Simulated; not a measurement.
# Ti10Tl6, r2SCAN: a self-consistent calculation at fixed positions

Program: an electronic-structure code (development build), plane waves with its own PAW datasets. The cell is a slab in vacuum. It was generated, and needn't be a real material.

## Input

Lengths are in Å, energies in eV and positions fractional. Keys for the starting density, mixing and convergence are left out.

```yaml
crystal:
  lattice:
    - [9.207596, 0.0, 0.0]
    - [2.800624, 8.351073, 0.0]
    - [0.0, 0.0, 18.133157]
  atoms:
    - { symbol: Ti, position: [0.929587, 0.787286, 0.074072] }
    - { symbol: Ti, position: [0.72169, 0.99612, 0.250974] }
    - { symbol: Ti, position: [0.434209, 0.294784, 0.154122] }
    - { symbol: Ti, position: [0.097164, 0.642999, 0.262759] }
    - { symbol: Ti, position: [0.389083, 0.914126, 0.244241] }
    - { symbol: Ti, position: [0.675385, 0.567584, 0.150785] }
    - { symbol: Ti, position: [0.016805, 0.257314, 0.245369] }
    - { symbol: Ti, position: [0.181379, 0.118826, 0.06972] }
    - { symbol: Tl, position: [0.043722, 0.958564, 0.198308] }
    - { symbol: Tl, position: [0.672344, 0.32738, 0.254537] }
    - { symbol: Tl, position: [0.551991, 0.4499, 0.049456] }
    - { symbol: Tl, position: [0.470192, 0.565829, 0.255522] }
    - { symbol: Tl, position: [0.553098, 0.948903, 0.110834] }
    - { symbol: Tl, position: [0.059648, 0.448244, 0.117222] }
    - { symbol: Ti, position: [0.849262, 0.186455, 0.106287] }
    - { symbol: Ti, position: [0.305403, 0.677981, 0.111199] }
kpoints:
  mp_grid: { grid: [2, 2, 1], shift: [0.0, 0.0, 0.0] }
magnetization:
  spin_polarized: false
scf:
  occupations: { method: fermi_dirac, width: 0.0136 }
  lower_state_search: "off"
hamiltonian:
  pseudopotentials: { kind: paw }
  xc: r2scan
basis:
  ecutwfc: 500
```

## Result

- Free energy: -93770.1059 eV per cell, -5860.6316 eV per atom (its zero depends on the PAW datasets)
- Energy extrapolated to zero smearing: -93770.0948 eV per cell
- Valence electrons: 198
- k-points at the start of the run: 4
- Spin: not polarised

Electrons near each atom are the smooth valence density's integral over a sphere (radii in Å: Ti 1.40, Tl 1.40). The spheres may overlap, only waves up to 11 Å⁻¹ are summed, and the values aren't ionic charges.

| Atom | Electrons |
|---|---|
| Ti 1 | 10.36 |
| Ti 2 | 10.41 |
| Ti 3 | 10.46 |
| Ti 4 | 10.34 |
| Ti 5 | 10.39 |
| Ti 6 | 10.63 |
| Ti 7 | 10.46 |
| Ti 8 | 10.40 |
| Tl 9 | 11.49 |
| Tl 10 | 11.71 |
| Tl 11 | 11.49 |
| Tl 12 | 11.68 |
| Tl 13 | 11.31 |
| Tl 14 | 11.36 |
| Ti 15 | 10.48 |
| Ti 16 | 10.44 |

Long-wave Fourier components of the smooth valence density, as its integral over the cell times exp(-iG·r), in electrons:

| h k l | d, Å | Re | Im |
|---|---|---|---|
| 0 0 1 | 18.133 | 87.5 | -150 |
| 0 0 2 | 9.067 | -54.4 | -97.1 |
| 1 0 0 | 8.730 | -5.74 | 3.52 |
| 0 1 0 | 8.351 | -6.25 | -6.03 |
| 1 0 1 | 7.866 | 2.39 | 4.15 |
| 1 0 -1 | 7.866 | -4.26 | -4.63 |
| 0 1 1 | 7.585 | -7.62 | -1.36 |
| 0 1 -1 | 7.585 | 0.14 | -6.64 |
| 1 1 0 | 7.305 | 29.8 | -2.79 |
| 1 1 1 | 6.776 | 5.14 | -26.3 |
| 1 1 -1 | 6.776 | 9.42 | 21.8 |
| 1 0 2 | 6.289 | 2.49 | -3.65 |
| 1 0 -2 | 6.289 | 3.88 | -2.95 |
| 0 1 2 | 6.143 | -7.24 | 1.84 |

This state isn't known to be the ground state.
